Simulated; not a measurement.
# LiBa2OsO6, r2SCAN: a self-consistent calculation at fixed positions

Program: an electronic-structure code (development build), plane waves with its own PAW datasets. The cell is strained, with displaced atoms. It was generated, and needn't be a real material. It carries a charge of -2 e.

## Input

Lengths are in Å, energies in eV and positions fractional. Keys for the starting density, mixing and convergence are left out.

```yaml
crystal:
  lattice:
    - [0.161998, 3.871688, 3.970695]
    - [4.214228, 0.042522, 4.090172]
    - [4.132016, 3.908952, 0.124733]
  atoms:
    - { symbol: Li, position: [0.498506, 0.477563, 0.534912] }
    - { symbol: Ba, position: [0.230952, 0.279757, 0.231317] }
    - { symbol: Ba, position: [0.739411, 0.742543, 0.754703] }
    - { symbol: Os, position: [0.989041, 0.994171, 0.017155] }
    - { symbol: O, position: [0.749163, 0.245271, 0.262708] }
    - { symbol: O, position: [0.23975, 0.749524, 0.246662] }
    - { symbol: O, position: [0.206335, 0.790553, 0.765314] }
    - { symbol: O, position: [0.740856, 0.261709, 0.75272] }
    - { symbol: O, position: [0.212688, 0.224768, 0.790756] }
    - { symbol: O, position: [0.807392, 0.762641, 0.207187] }
kpoints:
  mp_grid: { grid: [4, 4, 4], shift: [0.5, 0.0, 0.0] }
magnetization:
  spin_polarized: false
scf:
  occupations: { method: gaussian, width: 0.088 }
  lower_state_search: "off"
hamiltonian:
  pseudopotentials: { kind: paw }
  xc: r2scan
total_charge: -2
basis:
  ecutwfc: 500
```

## Result

- Free energy: -26924.1066 eV per cell, -2692.4107 eV per atom (its zero depends on the PAW datasets)
- Energy extrapolated to zero smearing: -26924.0933 eV per cell
- Valence electrons: 77
- k-points at the start of the run: 32
- Spin: not polarised

Electrons near each atom are the smooth valence density's integral over a sphere (radii in Å: Li 1.40, Ba 1.40, Os 1.40, O 0.95). The spheres may overlap, only waves up to 11 Å⁻¹ are summed, and the values aren't ionic charges.

| Atom | Electrons |
|---|---|
| Li 1 | 3.78 |
| Ba 2 | 7.56 |
| Ba 3 | 7.54 |
| Os 4 | 17.11 |
| O 5 | 5.77 |
| O 6 | 5.86 |
| O 7 | 5.86 |
| O 8 | 5.82 |
| O 9 | 5.90 |
| O 10 | 6.06 |

Long-wave Fourier components of the smooth valence density, as the integral over the cell of the density times exp(-iG·r), in electrons:

| h k l | d, Å | Re | Im |
|---|---|---|---|
| 1 1 1 | 4.710 | 12.6 | 0.06 |
| 0 1 0 | 4.643 | 10.8 | -0.02 |
| 0 0 1 | 4.524 | 13.6 | -0.69 |
| 1 0 0 | 4.468 | 14.5 | 0.83 |
| 0 1 1 | 4.086 | 13.3 | 1.50 |
| 1 1 0 | 3.963 | 14.4 | 2.04 |
| 1 0 1 | 3.869 | 13.2 | -2.96 |
| 1 2 1 | 2.935 | 8.71 | 1.69 |
| 1 1 2 | 2.838 | 7.44 | 0.18 |
| 1 -1 0 | 2.781 | 7.47 | -2.85 |
| 2 1 1 | 2.769 | 7.93 | 1.90 |
| 0 1 -1 | 2.768 | 7.41 | 1.03 |
| 1 0 -1 | 2.762 | 8.54 | 1.23 |
| 1 2 2 | 2.501 | 5.12 | -0.01 |

This state isn't known to be the ground state.
